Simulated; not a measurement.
# Ga4Ca2Al4, PBE: a self-consistent calculation at fixed positions

Program: an electronic-structure code (development build), plane waves with its own PAW datasets. The cell is strained, with displaced atoms. It was generated, and needn't be a real material.

## Input

Lengths are in Å, energies in eV and positions fractional. Keys for the starting density, mixing and convergence are left out.

```yaml
crystal:
  lattice:
    - [-2.021393, 2.022601, 5.487158]
    - [4.004411, 0.129136, -0.065057]
    - [0.258272, 8.290852, 0.022458]
  atoms:
    - { symbol: Ga, position: [0.792241, 0.431778, 0.284785] }
    - { symbol: Ga, position: [0.764333, 0.369787, 0.816409] }
    - { symbol: Ga, position: [0.255149, 0.675164, 0.183623] }
    - { symbol: Ga, position: [0.197028, 0.566062, 0.707032] }
    - { symbol: Ca, position: [0.99101, 0.984577, 0.009407] }
    - { symbol: Ca, position: [0.99786, 0.019227, 0.488017] }
    - { symbol: Al, position: [0.511338, 0.270539, 0.632646] }
    - { symbol: Al, position: [0.486681, 0.241463, 0.117854] }
    - { symbol: Al, position: [0.483185, 0.804235, 0.880453] }
    - { symbol: Al, position: [0.495599, 0.76487, 0.378175] }
kpoints:
  mp_grid: { grid: [4, 5, 3], shift: [0.5, 0.0, 0.0] }
magnetization:
  spin_polarized: false
scf:
  occupations: { method: cold, width: 0.0177 }
  lower_state_search: "off"
hamiltonian:
  pseudopotentials: { kind: paw }
  xc: pbe
basis:
  ecutwfc: 420
```

## Result

- Free energy: -20917.1906 eV per cell, -2091.7191 eV per atom (its zero depends on the PAW datasets)
- Energy extrapolated to zero smearing: -20917.1906 eV per cell
- Valence electrons: 84
- k-points at the start of the run: 30
- Spin: not polarised

Electrons near each atom are the smooth valence density's integral over a sphere (radii in Å: Ga 1.40, Ca 1.40, Al 1.40). The spheres may overlap, only waves up to 11 Å⁻¹ are summed, and the values aren't ionic charges.

| Atom | Electrons |
|---|---|
| Ga 1 | 12.30 |
| Ga 2 | 12.52 |
| Ga 3 | 12.62 |
| Ga 4 | 12.32 |
| Ca 5 | 8.59 |
| Ca 6 | 8.53 |
| Al 7 | 2.22 |
| Al 8 | 2.51 |
| Al 9 | 2.43 |
| Al 10 | 2.24 |

Long-wave Fourier components of the smooth valence density, as its integral over the cell times exp(-iG·r), in electrons:

| h k l | d, Å | Re | Im |
|---|---|---|---|
| 0 0 1 | 7.721 | 4.19 | -1.22 |
| 1 0 1 | 5.478 | -1.27 | 1.28 |
| 1 0 0 | 5.447 | 16.0 | 0.48 |
| 1 0 2 | 3.878 | -16.8 | 0.38 |
| 0 0 2 | 3.860 | -18.5 | -0.71 |
| 1 0 -1 | 3.845 | -1.59 | -0.26 |
| 1 -1 0 | 3.792 | -17.7 | -1.24 |
| 0 1 0 | 3.714 | -16.5 | 1.31 |
| 0 1 1 | 3.625 | 7.20 | -1.09 |
| 1 -1 1 | 3.485 | -7.98 | -2.56 |
| 1 -1 -1 | 3.327 | 0.66 | -1.49 |
| 0 1 -1 | 3.125 | -6.43 | 4.31 |
| 0 1 2 | 2.971 | 45.1 | -1.11 |
| 2 0 1 | 2.920 | 5.36 | 2.18 |

This state isn't known to be the ground state.
